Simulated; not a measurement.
# Sr2CuO6Ti, a composed functional: a self-consistent calculation at fixed positions

Program: an electronic-structure code (development build), plane waves with its own PAW datasets. The cell is a known structure type with other elements put in, at an estimated volume. It was generated, and needn't be a real material.

## Input

Lengths are in Å, energies in eV and positions fractional. Keys for the starting density, mixing and convergence are left out.

```yaml
crystal:
  lattice:
    - [0.0, 5.369507, 0.0]
    - [5.369507, 0.0, 0.0]
    - [2.684754, 2.684754, -4.16164]
  atoms:
    - { symbol: Sr, position: [0.75, 0.25, 0.5] }
    - { symbol: Sr, position: [0.25, 0.75, 0.5] }
    - { symbol: Cu, position: [0.0, 0.0, 0.0] }
    - { symbol: O, position: [0.276, 0.276, 0.448] }
    - { symbol: O, position: [0.724, 0.724, 0.552] }
    - { symbol: Ti, position: [0.5, 0.5, 0.0] }
    - { symbol: O, position: [0.213, 0.289, 0.0] }
    - { symbol: O, position: [0.289, 0.787, 0.0] }
    - { symbol: O, position: [0.787, 0.711, 0.0] }
    - { symbol: O, position: [0.711, 0.213, 0.0] }
kpoints:
  mp_grid: { grid: [4, 4, 4], shift: [0.0, 0.0, 0.5] }
magnetization:
  spin_polarized: false
scf:
  occupations: { method: fermi_dirac }
  lower_state_search: "off"
hamiltonian:
  pseudopotentials: { kind: paw }
  xc: { exchange: { b88: 0.55, rpw86: 0.45 }, correlation: pbe }
basis:
  ecutwfc: 420
```

## Result

- Free energy: -19722.5582 eV per cell, -1972.2558 eV per atom (its zero depends on the PAW datasets)
- Energy extrapolated to zero smearing: -19722.4720 eV per cell
- Valence electrons: 87
- k-points at the start of the run: 12
- Spin: not polarised

Electrons near each atom are the smooth valence density's integral over a sphere (radii in Å: Sr 1.40, Cu 1.40, O 0.95, Ti 1.40). The spheres may overlap, only waves up to 11 Å⁻¹ are summed, and the values aren't ionic charges.

| Atom | Electrons |
|---|---|
| Sr 1 | 8.05 |
| Sr 2 | 8.05 |
| Cu 3 | 19.14 |
| O 4 | 5.66 |
| O 5 | 5.66 |
| Ti 6 | 12.58 |
| O 7 | 5.66 |
| O 8 | 5.66 |
| O 9 | 5.66 |
| O 10 | 5.66 |

Long-wave Fourier components of the smooth valence density, as its integral over the cell times exp(-iG·r), in electrons:

| h k l | d, Å | Re | Im |
|---|---|---|---|
| 0 1 0 | 4.512 | 5.39 | 0.00 |
| 0 1 1 | 4.512 | 5.39 | 0.00 |
| 1 0 0 | 4.512 | 5.39 | 0.00 |
| 1 0 1 | 4.512 | 5.39 | 0.00 |
| 0 0 1 | 4.162 | 23.2 | 0.00 |
| 1 1 1 | 3.797 | 21.2 | 0.00 |
| 1 -1 0 | 3.797 | 21.2 | 0.00 |
| 1 1 2 | 2.805 | 20.1 | 0.00 |
| 1 -1 1 | 2.805 | 20.1 | 0.00 |
| 1 -1 -1 | 2.805 | 20.1 | 0.00 |
| 1 1 0 | 2.805 | 20.1 | 0.00 |
| 0 2 1 | 2.685 | 21.8 | 0.00 |
| 2 0 1 | 2.685 | 21.8 | 0.00 |
| 0 1 -1 | 2.465 | 10.5 | 0.00 |

This state isn't known to be the ground state.
